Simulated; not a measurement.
# AgLa, r2SCAN with spin-orbit coupling: a self-consistent calculation at fixed positions

Program: an electronic-structure code (development build), plane waves with its own PAW datasets. The cell is a known structure type with other elements put in, at an estimated volume. It was generated, and needn't be a real material.

## Input

Lengths are in Å, energies in eV and positions fractional. Keys for the starting density, mixing and convergence are left out.

```yaml
crystal:
  lattice:
    - [3.817825, 0.0, 0.0]
    - [0.0, 3.817825, 0.0]
    - [0.0, 0.0, 3.817825]
  atoms:
    - { symbol: Ag, position: [0.0, 0.0, 0.0] }
    - { symbol: La, position: [0.5, 0.5, 0.5] }
kpoints:
  mp_grid: { grid: [5, 5, 5], shift: [0.0, 0.0, 0.0] }
magnetization:
  noncollinear: true
  spin_orbit: true
scf:
  occupations: { method: fermi_dirac, width: 0.073 }
hamiltonian:
  pseudopotentials: { kind: paw_fr }
  xc: r2scan
basis:
  ecutwfc: 500
```

## Result

- Free energy: -13847.4634 eV per cell, -6923.7317 eV per atom (its zero depends on the PAW datasets)
- Energy extrapolated to zero smearing: -13847.4462 eV per cell
- Valence electrons: 30
- k-points at the start of the run: 10
- Spin: spinor wavefunctions, with every site's spin moment under 0.01 μB

Electrons near each atom are the smooth valence density's integral over a sphere (radii in Å: Ag 1.40, La 1.40). The spheres may overlap, only waves up to 11 Å⁻¹ are summed, and the values aren't ionic charges.

| Atom | Electrons |
|---|---|
| Ag 1 | 18.11 |
| La 2 | 8.14 |

Long-wave Fourier components of the smooth valence density, as its integral over the cell times exp(-iG·r), in electrons:

| h k l | d, Å | Re | Im |
|---|---|---|---|
| 0 0 1 | 3.818 | 9.13 | 0.00 |
| 0 1 0 | 3.818 | 9.13 | 0.00 |
| 1 0 0 | 3.818 | 9.13 | 0.00 |
| 0 1 1 | 2.700 | 14.8 | 0.00 |
| 0 1 -1 | 2.700 | 14.8 | 0.00 |
| 1 0 1 | 2.700 | 14.8 | 0.00 |
| 1 0 -1 | 2.700 | 14.8 | 0.00 |
| 1 1 0 | 2.700 | 14.8 | 0.00 |
| 1 -1 0 | 2.700 | 14.8 | 0.00 |
| 1 1 1 | 2.204 | 7.26 | 0.00 |
| 1 1 -1 | 2.204 | 7.26 | 0.00 |
| 1 -1 1 | 2.204 | 7.26 | 0.00 |
| 1 -1 -1 | 2.204 | 7.26 | 0.00 |
| 0 0 2 | 1.909 | 8.90 | 0.00 |

This state isn't known to be the ground state.
